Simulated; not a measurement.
# Pb3Lu, PBE: a self-consistent calculation at fixed positions

Program: an electronic-structure code (development build), plane waves with its own PAW datasets. The cell is a known structure type with other elements put in, then strained and with its atoms displaced. It was generated, and needn't be a real material.

## Input

Lengths are in Å, energies in eV and positions fractional. Keys for the starting density, mixing and convergence are left out.

```yaml
crystal:
  lattice:
    - [4.779768, 0.077692, -0.063649]
    - [0.077692, 4.980069, 0.11436]
    - [-0.063649, 0.11436, 4.633916]
  atoms:
    - { symbol: Pb, position: [0.089094, 0.499138, 0.558556] }
    - { symbol: Pb, position: [0.483266, 0.93773, 0.491054] }
    - { symbol: Pb, position: [0.481459, 0.359174, 0.956014] }
    - { symbol: Lu, position: [0.9414, 0.885886, 0.971515] }
kpoints:
  mp_grid: { grid: [4, 4, 4], shift: [0.5, 0.0, 0.5] }
magnetization:
  spin_polarized: false
scf:
  occupations: { method: methfessel_paxton, width: 0.2591 }
  lower_state_search: "off"
hamiltonian:
  pseudopotentials: { kind: paw }
  xc: pbe
basis:
  ecutwfc: 420
```

## Result

- Free energy: -50450.5861 eV per cell, -12612.6465 eV per atom (its zero depends on the PAW datasets)
- Energy extrapolated to zero smearing: -50450.5856 eV per cell
- Valence electrons: 67
- k-points at the start of the run: 32
- Spin: not polarised

Electrons near each atom are the smooth valence density's integral over a sphere (radii in Å: Pb 1.40, Lu 1.40). The spheres may overlap, only waves up to 11 Å⁻¹ are summed, and the values aren't ionic charges.

| Atom | Electrons |
|---|---|
| Pb 1 | 12.25 |
| Pb 2 | 12.15 |
| Pb 3 | 12.19 |
| Lu 4 | 22.84 |

Long-wave Fourier components of the smooth valence density, as its integral over the cell times exp(-iG·r), in electrons:

| h k l | d, Å | Re | Im |
|---|---|---|---|
| 0 1 0 | 4.974 | 8.27 | 9.64 |
| 1 0 0 | 4.777 | 7.42 | -0.41 |
| 0 0 1 | 4.629 | 10.3 | 9.72 |
| 1 1 0 | 3.503 | -1.71 | 24.2 |
| 0 1 1 | 3.473 | 8.33 | -0.18 |
| 1 -1 0 | 3.390 | 7.95 | -5.20 |
| 1 0 -1 | 3.372 | 9.75 | 6.75 |
| 0 1 -1 | 3.310 | 8.65 | 4.81 |
| 1 0 1 | 3.278 | 10.8 | 14.1 |
| 1 1 1 | 2.811 | 17.0 | 20.5 |
| 1 -1 -1 | 2.807 | 31.0 | -18.0 |
| 1 1 -1 | 2.776 | 28.2 | 19.1 |
| 1 -1 1 | 2.668 | 31.7 | -12.5 |
| 0 2 0 | 2.487 | 11.1 | 25.2 |

This state isn't known to be the ground state.
